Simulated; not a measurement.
# Ag4Ge3PTm4, PBE: a self-consistent calculation at fixed positions

Program: an electronic-structure code (development build), plane waves with its own PAW datasets. The cell is a crystal's, with a point defect. It was generated, and needn't be a real material.

## Input

Lengths are in Å, energies in eV and positions fractional. Keys for the starting density, mixing and convergence are left out.

```yaml
crystal:
  lattice:
    - [7.289099, 0.100957, -0.041935]
    - [0.058931, 4.225573, 0.032817]
    - [-0.048676, 0.065257, 8.234569]
  atoms:
    - { symbol: Ag, position: [0.153814, 0.261974, 0.060032] }
    - { symbol: Ag, position: [0.34323, 0.739508, 0.563696] }
    - { symbol: Ag, position: [0.657027, 0.241812, 0.437067] }
    - { symbol: Ag, position: [0.841695, 0.754948, 0.933558] }
    - { symbol: Ge, position: [0.282382, 0.245678, 0.358773] }
    - { symbol: Ge, position: [0.22334, 0.743269, 0.869689] }
    - { symbol: Ge, position: [0.767723, 0.253836, 0.126093] }
    - { symbol: P, position: [0.733379, 0.755047, 0.642681] }
    - { symbol: Tm, position: [0.018501, 0.245738, 0.673675] }
    - { symbol: Tm, position: [0.477266, 0.747849, 0.178939] }
    - { symbol: Tm, position: [0.524184, 0.256163, 0.828905] }
    - { symbol: Tm, position: [0.982558, 0.744248, 0.321474] }
kpoints:
  mp_grid: { grid: [3, 4, 3], shift: [0.0, 0.0, 0.5] }
magnetization:
  spin_polarized: false
scf:
  occupations: { method: fermi_dirac }
  lower_state_search: "off"
hamiltonian:
  pseudopotentials: { kind: paw }
  xc: pbe
basis:
  ecutwfc: 420
```

## Result

- Free energy: -95655.3734 eV per cell, -7971.2811 eV per atom (its zero depends on the PAW datasets)
- Energy extrapolated to zero smearing: -95654.5917 eV per cell
- Valence electrons: 215
- k-points at the start of the run: 19
- Spin: not polarised

Electrons near each atom are the smooth valence density's integral over a sphere (radii in Å: Ag 1.40, Ge 1.40, P 1.39, Tm 1.40). The spheres may overlap, only waves up to 11 Å⁻¹ are summed, and the values aren't ionic charges.

| Atom | Electrons |
|---|---|
| Ag 1 | 18.16 |
| Ag 2 | 18.10 |
| Ag 3 | 18.07 |
| Ag 4 | 18.16 |
| Ge 5 | 13.03 |
| Ge 6 | 13.04 |
| Ge 7 | 13.03 |
| P 8 | 4.49 |
| Tm 9 | 20.87 |
| Tm 10 | 20.87 |
| Tm 11 | 20.84 |
| Tm 12 | 20.86 |

Long-wave Fourier components of the smooth valence density, as its integral over the cell times exp(-iG·r), in electrons:

| h k l | d, Å | Re | Im |
|---|---|---|---|
| 0 0 1 | 8.233 | 7.49 | -6.61 |
| 1 0 0 | 7.287 | 0.87 | -8.10 |
| 1 0 -1 | 5.489 | -1.83 | 3.44 |
| 1 0 1 | 5.424 | 6.53 | 8.42 |
| 0 1 0 | 4.224 | -2.40 | -8.34 |
| 0 0 2 | 4.117 | -5.00 | 9.29 |
| 0 1 1 | 3.783 | 12.7 | 4.77 |
| 0 1 -1 | 3.734 | -15.7 | 4.32 |
| 1 1 0 | 3.699 | 9.85 | 4.63 |
| 2 0 0 | 3.643 | 12.3 | 1.73 |
| 1 -1 0 | 3.611 | -9.15 | 0.30 |
| 1 0 -2 | 3.603 | 6.95 | 4.37 |
| 1 0 2 | 3.566 | -7.04 | -0.81 |
| 1 1 1 | 3.384 | -16.6 | 7.83 |

This state isn't known to be the ground state.
